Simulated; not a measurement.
# LaPd2, a composed functional: a self-consistent calculation at fixed positions

Program: an electronic-structure code (development build), plane waves with its own PAW datasets. The cell is a known structure type with other elements put in, at an estimated volume. It was generated, and needn't be a real material.

## Input

Lengths are in Å, energies in eV and positions fractional. Keys for the starting density, mixing and convergence are left out.

```yaml
crystal:
  lattice:
    - [0.0, 4.219419, 0.0]
    - [4.219419, 0.0, 0.0]
    - [2.10971, 2.10971, -5.053276]
  atoms:
    - { symbol: La, position: [0.0, 0.0, 0.0] }
    - { symbol: Pd, position: [0.75, 0.25, 0.5] }
    - { symbol: Pd, position: [0.25, 0.75, 0.5] }
kpoints:
  mp_grid: { grid: [5, 5, 4], shift: [0.5, 0.5, 0.5] }
magnetization:
  spin_polarized: false
scf:
  occupations: { method: fermi_dirac, width: 0.0699 }
  lower_state_search: "off"
hamiltonian:
  pseudopotentials: { kind: paw }
  xc: { exchange: slater, correlation: none }
basis:
  ecutwfc: 420
```

## Result

- Free energy: -19378.1917 eV per cell, -6459.3972 eV per atom (its zero depends on the PAW datasets)
- Energy extrapolated to zero smearing: -19378.1686 eV per cell
- Valence electrons: 47
- k-points at the start of the run: 30
- Spin: not polarised

Electrons near each atom are the smooth valence density's integral over a sphere (radii in Å: La 1.40, Pd 1.40). The spheres may overlap, only waves up to 11 Å⁻¹ are summed, and the values aren't ionic charges.

| Atom | Electrons |
|---|---|
| La 1 | 8.03 |
| Pd 2 | 17.02 |
| Pd 3 | 17.02 |

Long-wave Fourier components of the smooth valence density, as its integral over the cell times exp(-iG·r), in electrons:

| h k l | d, Å | Re | Im |
|---|---|---|---|
| 0 0 1 | 5.053 | -23.5 | 0.00 |
| 0 1 0 | 3.894 | 5.62 | 0.00 |
| 0 1 1 | 3.894 | 5.62 | 0.00 |
| 1 0 0 | 3.894 | 5.62 | 0.00 |
| 1 0 1 | 3.894 | 5.62 | 0.00 |
| 1 1 1 | 2.984 | -19.0 | 0.00 |
| 1 -1 0 | 2.984 | -19.0 | 0.00 |
| 0 1 2 | 2.633 | 3.07 | 0.00 |
| 0 1 -1 | 2.633 | 3.08 | 0.00 |
| 1 0 2 | 2.633 | 3.07 | 0.00 |
| 1 0 -1 | 2.633 | 3.08 | 0.00 |
| 1 1 0 | 2.569 | 23.1 | 0.00 |
| 1 1 2 | 2.569 | 23.1 | 0.00 |
| 1 -1 -1 | 2.569 | 23.1 | 0.00 |

This state isn't known to be the ground state.
